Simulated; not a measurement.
# S8Zn2In4FGd, PBE: a self-consistent calculation at fixed positions

Program: an electronic-structure code (development build), plane waves with its own PAW datasets. The cell is a stack of two films. It was generated, and needn't be a real material.

## Input

Lengths are in Å, energies in eV and positions fractional. Keys for the starting density, mixing and convergence are left out.

```yaml
crystal:
  lattice:
    - [3.68649, -0.001386, 0.019999]
    - [-1.842044, -3.463749, 0.005474]
    - [0.150574, -0.134521, 29.680868]
  atoms:
    - { symbol: S, position: [0.370741, 0.425381, 0.7079] }
    - { symbol: S, position: [0.765274, 0.129271, 0.604641] }
    - { symbol: Zn, position: [0.678521, 0.072656, 0.082089] }
    - { symbol: S, position: [0.300976, 0.337071, 0.262294] }
    - { symbol: S, position: [0.614117, 0.028042, 0.171162] }
    - { symbol: S, position: [0.708628, 0.060292, 0.385075] }
    - { symbol: In, position: [0.373366, 0.420023, 0.790614] }
    - { symbol: In, position: [0.012443, 0.710225, 0.217126] }
    - { symbol: S, position: [0.008311, 0.713661, 0.059996] }
    - { symbol: In, position: [0.33822, 0.353859, 0.358174] }
    - { symbol: In, position: [0.041185, 0.74247, 0.655622] }
    - { symbol: S, position: [0.058387, 0.743069, 0.821445] }
    - { symbol: S, position: [0.384132, 0.380655, 0.496377] }
    - { symbol: Zn, position: [0.69626, 0.037184, 0.521933] }
    - { symbol: F, position: [0.599794, 0.380176, 0.976281] }
    - { symbol: Gd, position: [0.280382, 0.70279, 0.912866] }
kpoints:
  mp_grid: { grid: [6, 5, 1], shift: [0.0, 0.0, 0.0] }
magnetization:
  spin_polarized: false
scf:
  occupations: { method: fermi_dirac }
  lower_state_search: "off"
hamiltonian:
  pseudopotentials: { kind: paw }
  xc: pbe
basis:
  ecutwfc: 420
```

## Result

- Free energy: -46385.6446 eV per cell, -2899.1028 eV per atom (its zero depends on the PAW datasets)
- Energy extrapolated to zero smearing: -46385.1496 eV per cell
- Valence electrons: 149
- k-points at the start of the run: 16
- Spin: not polarised

Electrons near each atom are the smooth valence density's integral over a sphere (radii in Å: S 1.32, Zn 1.40, In 1.40, F 0.96, Gd 1.40). The spheres may overlap, only waves up to 11 Å⁻¹ are summed, and the values aren't ionic charges.

| Atom | Electrons |
|---|---|
| S 1 | 5.34 |
| S 2 | 5.26 |
| Zn 3 | 11.32 |
| S 4 | 5.32 |
| S 5 | 5.34 |
| S 6 | 5.57 |
| In 7 | 11.74 |
| In 8 | 11.50 |
| S 9 | 5.31 |
| In 10 | 11.71 |
| In 11 | 11.33 |
| S 12 | 5.56 |
| S 13 | 5.34 |
| Zn 14 | 11.34 |
| F 15 | 6.57 |
| Gd 16 | 15.73 |

Long-wave Fourier components of the smooth valence density, as its integral over the cell times exp(-iG·r), in electrons:

| h k l | d, Å | Re | Im |
|---|---|---|---|
| 0 0 1 | 29.679 | 5.12 | 3.89 |
| 0 0 2 | 14.839 | -3.12 | -0.08 |
| 0 0 3 | 9.893 | -1.66 | 6.91 |
| 0 0 4 | 7.420 | -3.96 | -0.14 |
| 0 0 5 | 5.936 | -2.72 | 2.49 |
| 0 0 6 | 4.947 | -0.12 | -13.5 |
| 0 0 7 | 4.240 | -58.4 | 19.8 |
| 0 0 8 | 3.710 | -0.77 | -6.33 |
| 0 1 0 | 3.464 | -5.25 | 2.63 |
| 0 1 1 | 3.445 | -17.8 | 3.04 |
| 0 1 -1 | 3.437 | 2.49 | 25.0 |
| 0 1 2 | 3.380 | 21.4 | -27.8 |
| 0 1 -2 | 3.367 | 12.0 | 14.3 |
| 0 0 9 | 3.298 | 1.03 | -1.96 |

This state isn't known to be the ground state.
